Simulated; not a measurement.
# C2Zn4, PBE: a self-consistent calculation at fixed positions

Program: an electronic-structure code (development build), plane waves with its own PAW datasets. The cell is a known structure type with other elements put in, at an estimated volume. It was generated, and needn't be a real material.

## Input

Lengths are in Å, energies in eV and positions fractional. Keys for the starting density, mixing and convergence are left out.

```yaml
crystal:
  lattice:
    - [0.0, 3.380744, 3.380744]
    - [3.380744, 0.0, 3.380744]
    - [3.380744, 3.380744, 0.0]
  atoms:
    - { symbol: C, position: [0.0, 0.0, 0.0] }
    - { symbol: C, position: [0.25, 0.25, 0.25] }
    - { symbol: Zn, position: [0.625, 0.625, 0.625] }
    - { symbol: Zn, position: [0.125, 0.625, 0.625] }
    - { symbol: Zn, position: [0.625, 0.625, 0.125] }
    - { symbol: Zn, position: [0.625, 0.125, 0.625] }
kpoints:
  mp_grid: { grid: [5, 5, 5], shift: [0.0, 0.0, 0.0] }
magnetization:
  spin_polarized: false
scf:
  occupations: { method: methfessel_paxton, width: 0.1094 }
  lower_state_search: "off"
hamiltonian:
  pseudopotentials: { kind: paw }
  xc: pbe
total_charge: -1
basis:
  ecutwfc: 420
```

## Result

- Free energy: -13756.8087 eV per cell, -2292.8014 eV per atom (its zero depends on the PAW datasets)
- Energy extrapolated to zero smearing: -13756.8079 eV per cell
- Valence electrons: 57
- k-points at the start of the run: 10
- Spin: not polarised

Electrons near each atom are the smooth valence density's integral over a sphere (radii in Å: C 1.06, Zn 1.40). The spheres may overlap, only waves up to 11 Å⁻¹ are summed, and the values aren't ionic charges.

| Atom | Electrons |
|---|---|
| C 1 | 3.20 |
| C 2 | 3.20 |
| Zn 3 | 11.79 |
| Zn 4 | 11.79 |
| Zn 5 | 11.79 |
| Zn 6 | 11.79 |

Long-wave Fourier components of the smooth valence density, as its integral over the cell times exp(-iG·r), in electrons:

| h k l | d, Å | Re | Im |
|---|---|---|---|
| 0 1 0 | 3.904 | -10.6 | 10.6 |
| 1 0 0 | 3.904 | -10.6 | 10.6 |
| 0 0 1 | 3.904 | -10.6 | 10.6 |
| 1 1 1 | 3.904 | -10.6 | -10.6 |
| 1 -1 0 | 2.390 | 3.33 | 0.00 |
| 0 1 -1 | 2.390 | 3.33 | 0.00 |
| 1 0 -1 | 2.390 | 3.33 | 0.00 |
| 1 2 1 | 2.390 | 3.33 | 0.00 |
| 2 1 1 | 2.390 | 3.33 | 0.00 |
| 1 1 2 | 2.390 | 3.33 | 0.00 |
| 0 2 1 | 2.039 | 10.2 | 10.2 |
| 1 2 0 | 2.039 | 10.2 | 10.2 |
| 1 -1 1 | 2.039 | 10.2 | -10.2 |
| 1 -1 -1 | 2.039 | 10.2 | 10.2 |

This state isn't known to be the ground state.
